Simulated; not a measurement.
# HgAs2Co6, a composed functional: a self-consistent calculation at fixed positions

Program: an electronic-structure code (development build), plane waves with its own PAW datasets. The cell is a known structure type with other elements put in, then strained and with its atoms displaced. It was generated, and needn't be a real material.

## Input

Lengths are in Å, energies in eV and positions fractional. Keys for the starting density, mixing and convergence are left out.

```yaml
crystal:
  lattice:
    - [5.152479, -0.057027, -0.011409]
    - [-2.625626, 4.578683, -0.078088]
    - [-0.011727, -0.09945, 5.421152]
  atoms:
    - { symbol: Hg, position: [0.996782, 0.003721, 0.001409] }
    - { symbol: As, position: [0.340048, 0.663642, 0.493966] }
    - { symbol: As, position: [0.67315, 0.332822, 0.500379] }
    - { symbol: Co, position: [0.389854, 0.016372, 0.304772] }
    - { symbol: Co, position: [0.001833, 0.375437, 0.293006] }
    - { symbol: Co, position: [0.633117, 0.634162, 0.280497] }
    - { symbol: Co, position: [0.987755, 0.608408, 0.696429] }
    - { symbol: Co, position: [0.622664, 0.000218, 0.704101] }
    - { symbol: Co, position: [0.380266, 0.379233, 0.712847] }
kpoints:
  mp_grid: { grid: [3, 3, 2], shift: [0, 0, 0] }
magnetization:
  spin_polarized: false
scf:
  occupations: { method: cold, width: 0.0153 }
hamiltonian:
  pseudopotentials: { kind: paw }
  xc:
    exchange: pbe
    correlation: pbe
    exx: { coeff: 0.185, omega: 0.336 }
basis:
  ecutwfc: 420
```

## Result

The hybrid ran on the mesh above. Its free energy and density were then corrected to a 4×4×4 mesh, by adding the change that a PBE run showed between the two meshes.

- Free energy: -54260.5185 eV per cell, -6028.9465 eV per atom (its zero depends on the PAW datasets)
- Valence electrons: 152
- k-points at the start of the run: 10
- Spin: not polarised

Electrons near each atom are the smooth valence density's integral over a sphere (radii in Å: Hg 1.40, As 1.40, Co 1.39). The spheres may overlap, only waves up to 11 Å⁻¹ are summed, and the values aren't ionic charges.

| Atom | Electrons |
|---|---|
| Hg 1 | 18.91 |
| As 2 | 16.99 |
| As 3 | 17.64 |
| Co 4 | 17.71 |
| Co 5 | 17.72 |
| Co 6 | 17.30 |
| Co 7 | 17.86 |
| Co 8 | 17.55 |
| Co 9 | 17.31 |

Long-wave Fourier components of the smooth valence density, as its integral over the cell times exp(-iG·r), in electrons:

| h k l | d, Å | Re | Im |
|---|---|---|---|
| 0 0 1 | 5.418 | -34.3 | -0.79 |
| 0 1 0 | 4.547 | -9.59 | -2.32 |
| 1 -1 0 | 4.525 | -8.70 | 1.46 |
| 1 0 0 | 4.441 | -9.52 | 3.54 |
| 0 1 -1 | 3.548 | 26.2 | 1.28 |
| 1 -1 1 | 3.497 | 31.4 | 0.53 |
| 1 0 -1 | 3.473 | 26.9 | 0.38 |
| 1 -1 -1 | 3.450 | 30.1 | 1.73 |
| 0 1 1 | 3.422 | 27.2 | -0.76 |
| 1 0 1 | 3.398 | 26.9 | -0.45 |
| 0 0 2 | 2.709 | -30.4 | -0.69 |
| 1 -2 0 | 2.638 | -1.07 | -2.28 |
| 1 1 0 | 2.588 | -7.58 | -0.40 |
| 2 -1 0 | 2.576 | -2.03 | -0.59 |

This state isn't known to be the ground state.
